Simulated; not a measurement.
# Cu4Er2, a composed functional: a self-consistent calculation at fixed positions

Program: an electronic-structure code (development build), plane waves with its own PAW datasets. The cell is a known structure type with other elements put in, at an estimated volume. It was generated, and needn't be a real material.

## Input

Lengths are in Å, energies in eV and positions fractional. Keys for the starting density, mixing and convergence are left out.

```yaml
crystal:
  lattice:
    - [-2.10177795, 3.37133925, 3.55676638]
    - [4.20355591, 0.0, 0.0]
    - [2.10177795, 3.37133925, -3.55676638]
  atoms:
    - { symbol: Cu, position: [0.2165, 0.1659, 0.8847] }
    - { symbol: Cu, position: [0.6153, 0.1659, 0.2835] }
    - { symbol: Cu, position: [0.7835, 0.8341, 0.1153] }
    - { symbol: Cu, position: [0.3847, 0.8341, 0.7165] }
    - { symbol: Er, position: [0.7883, 0.5383, 0.7117] }
    - { symbol: Er, position: [0.2117, 0.4617, 0.2883] }
kpoints:
  mp_grid: { grid: [4, 5, 4], shift: [0.5, 0.5, 0.5] }
magnetization:
  spin_polarized: false
scf:
  occupations: { method: fermi_dirac }
  lower_state_search: "off"
hamiltonian:
  pseudopotentials: { kind: paw }
  xc: { exchange: { b88: 0.63, slater: 0.37 }, correlation: pbe }
basis:
  ecutwfc: 420
```

## Result

- Free energy: -50362.6241 eV per cell, -8393.7707 eV per atom (its zero depends on the PAW datasets)
- Energy extrapolated to zero smearing: -50362.0721 eV per cell
- Valence electrons: 120
- k-points at the start of the run: 26
- Spin: not polarised

Electrons near each atom are the smooth valence density's integral over a sphere (radii in Å: Cu 1.40, Er 1.40). The spheres may overlap, only waves up to 11 Å⁻¹ are summed, and the values aren't ionic charges.

| Atom | Electrons |
|---|---|
| Cu 1 | 18.69 |
| Cu 2 | 18.69 |
| Cu 3 | 18.69 |
| Cu 4 | 18.69 |
| Er 5 | 19.98 |
| Er 6 | 19.98 |

Long-wave Fourier components of the smooth valence density, as its integral over the cell times exp(-iG·r), in electrons:

| h k l | d, Å | Re | Im |
|---|---|---|---|
| 0 0 1 | 4.894 | 9.66 | 0.00 |
| 1 0 0 | 4.894 | -9.66 | 0.00 |
| 0 1 0 | 3.619 | 0.21 | 0.00 |
| 1 -1 -1 | 3.619 | 0.21 | 0.00 |
| 1 0 -1 | 3.557 | -2.20 | 0.00 |
| 1 0 1 | 3.371 | 18.1 | 0.00 |
| 0 1 -1 | 2.519 | 26.3 | 0.00 |
| 1 1 0 | 2.519 | -26.3 | 0.00 |
| 2 -1 -1 | 2.519 | -26.3 | 0.00 |
| 1 -1 -2 | 2.519 | 26.3 | 0.00 |
| 0 1 2 | 2.467 | 45.7 | 0.00 |
| 1 1 1 | 2.467 | 45.7 | 0.00 |
| 1 -1 1 | 2.467 | 45.7 | 0.00 |
| 2 -1 0 | 2.467 | 45.7 | 0.00 |

This state isn't known to be the ground state.
